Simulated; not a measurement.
# C3Ag3Ca3, PBE with spin-orbit coupling: a self-consistent calculation at fixed positions

Program: an electronic-structure code (development build), plane waves with its own PAW datasets. The cell is a known structure type with other elements put in, at an estimated volume. It was generated, and needn't be a real material.

## Input

Lengths are in Å, energies in eV and positions fractional. Keys for the starting density, mixing and convergence are left out.

```yaml
crystal:
  lattice:
    - [6.606738, 0.0, 0.0]
    - [-3.303369, 5.721604, 0.0]
    - [0.0, 0.0, 3.91434]
  atoms:
    - { symbol: C, position: [0.3333, 0.6667, 0.0] }
    - { symbol: C, position: [0.6667, 0.3333, 0.0] }
    - { symbol: Ag, position: [0.2505, 0.0, 0.0] }
    - { symbol: Ag, position: [0.7495, 0.7495, 0.0] }
    - { symbol: Ag, position: [0.0, 0.2505, 0.0] }
    - { symbol: Ca, position: [0.5871, 0.0, 0.5] }
    - { symbol: Ca, position: [0.4129, 0.4129, 0.5] }
    - { symbol: Ca, position: [0.0, 0.5871, 0.5] }
    - { symbol: C, position: [0.0, 0.0, 0.5] }
kpoints:
  mp_grid: { grid: [3, 3, 5], shift: [0.0, 0.0, 0.5] }
magnetization:
  noncollinear: true
  spin_orbit: true
scf:
  occupations: { method: fermi_dirac, width: 0.0778 }
hamiltonian:
  pseudopotentials: { kind: paw_fr }
  xc: pbe
basis:
  ecutwfc: 420
```

## Result

- Free energy: -28976.2866 eV per cell, -3219.5874 eV per atom (its zero depends on the PAW datasets)
- Energy extrapolated to zero smearing: -28976.2201 eV per cell
- Valence electrons: 99
- k-points at the start of the run: 12
- Spin: spinor wavefunctions, with every site's spin moment under 0.01 μB

Electrons near each atom are the smooth valence density's integral over a sphere (radii in Å: C 1.06, Ag 1.40, Ca 1.40). The spheres may overlap, only waves up to 11 Å⁻¹ are summed, and the values aren't ionic charges.

| Atom | Electrons |
|---|---|
| C 1 | 3.35 |
| C 2 | 3.35 |
| Ag 3 | 18.12 |
| Ag 4 | 18.12 |
| Ag 5 | 18.12 |
| Ca 6 | 8.56 |
| Ca 7 | 8.56 |
| Ca 8 | 8.56 |
| C 9 | 3.32 |

Long-wave Fourier components of the smooth valence density, as its integral over the cell times exp(-iG·r), in electrons:

| h k l | d, Å | Re | Im |
|---|---|---|---|
| 0 1 0 | 5.722 | 10.8 | 0.00 |
| 1 0 0 | 5.722 | 10.8 | 0.00 |
| 1 -1 0 | 5.722 | 10.8 | 0.00 |
| 0 0 1 | 3.914 | 26.7 | 0.00 |
| 1 1 0 | 3.303 | -13.3 | -15.3 |
| 1 -2 0 | 3.303 | -13.3 | -15.3 |
| 2 -1 0 | 3.303 | -13.3 | 15.3 |
| 0 1 1 | 3.231 | 12.3 | 0.00 |
| 0 1 -1 | 3.231 | 12.3 | 0.00 |
| 1 0 1 | 3.231 | 12.3 | 0.00 |
| 1 0 -1 | 3.231 | 12.3 | 0.00 |
| 1 -1 1 | 3.231 | 12.3 | 0.00 |
| 1 -1 -1 | 3.231 | 12.3 | 0.00 |
| 0 2 0 | 2.861 | -1.91 | 0.00 |

This state isn't known to be the ground state.
